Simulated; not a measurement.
# Ga3Ho, PBE: a self-consistent calculation at fixed positions

Program: an electronic-structure code (development build), plane waves with its own PAW datasets. The cell is a known structure type with other elements put in, then strained and with its atoms displaced. It was generated, and needn't be a real material.

## Input

Lengths are in Å, energies in eV and positions fractional. Keys for the starting density, mixing and convergence are left out.

```yaml
crystal:
  lattice:
    - [4.294469, 0.092309, 0.038399]
    - [0.092309, 4.164825, 0.012388]
    - [0.038399, 0.012388, 4.150601]
  atoms:
    - { symbol: Ga, position: [0.062556, 0.519766, 0.556225] }
    - { symbol: Ga, position: [0.575867, 0.037293, 0.480655] }
    - { symbol: Ga, position: [0.524134, 0.513828, 0.997287] }
    - { symbol: Ho, position: [0.037663, 0.966847, 0.020198] }
kpoints:
  mp_grid: { grid: [4, 4, 4], shift: [0.5, 0.0, 0.0] }
magnetization:
  spin_polarized: false
scf:
  occupations: { method: fermi_dirac, width: 0.032 }
  lower_state_search: "off"
hamiltonian:
  pseudopotentials: { kind: paw }
  xc: pbe
basis:
  ecutwfc: 420
```

## Result

- Free energy: -22667.2665 eV per cell, -5666.8166 eV per atom (its zero depends on the PAW datasets)
- Energy extrapolated to zero smearing: -22667.2089 eV per cell
- Valence electrons: 60
- k-points at the start of the run: 32
- Spin: not polarised

Electrons near each atom are the smooth valence density's integral over a sphere (radii in Å: Ga 1.40, Ho 1.40). The spheres may overlap, only waves up to 11 Å⁻¹ are summed, and the values aren't ionic charges.

| Atom | Electrons |
|---|---|
| Ga 1 | 12.07 |
| Ga 2 | 12.02 |
| Ga 3 | 12.05 |
| Ho 4 | 19.16 |

Long-wave Fourier components of the smooth valence density, as its integral over the cell times exp(-iG·r), in electrons:

| h k l | d, Å | Re | Im |
|---|---|---|---|
| 1 0 0 | 4.291 | 5.96 | -1.46 |
| 0 1 0 | 4.162 | 5.28 | 3.20 |
| 0 0 1 | 4.150 | 6.40 | 0.47 |
| 1 1 0 | 3.055 | 7.72 | 8.01 |
| 1 0 1 | 3.010 | 5.52 | -0.58 |
| 1 0 -1 | 2.957 | 2.84 | -4.70 |
| 0 1 1 | 2.947 | 3.38 | -1.40 |
| 0 1 -1 | 2.931 | 3.98 | 10.5 |
| 1 -1 0 | 2.924 | 3.58 | -1.77 |
| 1 1 1 | 2.480 | 31.3 | -14.2 |
| 1 1 -1 | 2.441 | 32.4 | -8.11 |
| 1 -1 1 | 2.400 | 31.6 | -12.0 |
| 1 -1 -1 | 2.381 | 33.6 | -6.26 |
| 2 0 0 | 2.145 | 25.4 | -17.9 |

This state isn't known to be the ground state.
